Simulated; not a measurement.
# FeSnAg2S4, r2SCAN: a self-consistent calculation at fixed positions

Program: an electronic-structure code (development build), plane waves with its own PAW datasets. The cell matches entry 1008963 of the Crystallography Open Database, at 1.034 times its volume per atom.

## Input

Lengths are in Å, energies in eV and positions fractional. Keys for the starting density, mixing and convergence are left out.

```yaml
crystal:
  lattice:
    - [0.0, 5.803652, 0.0]
    - [5.803652, 0.0, 0.0]
    - [2.901826, 2.901826, -5.540769]
  atoms:
    - { symbol: Fe, position: [0.0, 0.0, 0.0] }
    - { symbol: Sn, position: [0.5, 0.5, 0.0] }
    - { symbol: Ag, position: [0.25, 0.75, 0.5] }
    - { symbol: Ag, position: [0.75, 0.25, 0.5] }
    - { symbol: S, position: [0.377, 0.377, 0.736] }
    - { symbol: S, position: [0.623, 0.113, 0.264] }
    - { symbol: S, position: [0.887, 0.887, 0.736] }
    - { symbol: S, position: [0.113, 0.623, 0.264] }
kpoints:
  mp_grid: { grid: [4, 4, 3], shift: [0.0, 0.0, 0.0] }
magnetization:
  spin_polarized: false
scf:
  occupations: { method: fermi_dirac }
  lower_state_search: "off"
hamiltonian:
  pseudopotentials: { kind: paw }
  xc: r2scan
basis:
  ecutwfc: 500
```

## Result

- Free energy: -29355.2588 eV per cell, -3669.4073 eV per atom (its zero depends on the PAW datasets)
- Energy extrapolated to zero smearing: -29355.1227 eV per cell
- Valence electrons: 92
- k-points at the start of the run: 17
- Spin: not polarised

Electrons near each atom are the smooth valence density's integral over a sphere (radii in Å: Fe 1.40, Sn 1.40, Ag 1.40, S 1.32). The spheres may overlap, only waves up to 11 Å⁻¹ are summed, and the values aren't ionic charges.

| Atom | Electrons |
|---|---|
| Fe 1 | 15.16 |
| Sn 2 | 12.13 |
| Ag 3 | 18.22 |
| Ag 4 | 18.22 |
| S 5 | 5.36 |
| S 6 | 5.36 |
| S 7 | 5.36 |
| S 8 | 5.36 |

Long-wave Fourier components of the smooth valence density, as its integral over the cell times exp(-iG·r), in electrons:

| h k l | d, Å | Re | Im |
|---|---|---|---|
| 0 0 1 | 5.541 | -9.21 | 0.00 |
| 0 1 0 | 5.141 | 3.26 | 0.00 |
| 0 1 1 | 5.141 | 3.26 | 0.00 |
| 1 0 0 | 5.141 | 3.26 | 0.00 |
| 1 0 1 | 5.141 | 3.26 | 0.00 |
| 1 1 1 | 4.104 | -7.12 | 0.00 |
| 1 -1 0 | 4.104 | -7.12 | 0.00 |
| 1 1 0 | 3.298 | 47.5 | 12.1 |
| 1 -1 1 | 3.298 | 47.5 | 12.1 |
| 1 -1 -1 | 3.298 | 47.5 | -12.1 |
| 1 1 2 | 3.298 | 47.5 | -12.1 |
| 0 1 2 | 3.116 | 3.04 | 0.00 |
| 0 1 -1 | 3.116 | 3.04 | 0.00 |
| 1 0 2 | 3.116 | 3.04 | 0.00 |

This state isn't known to be the ground state.
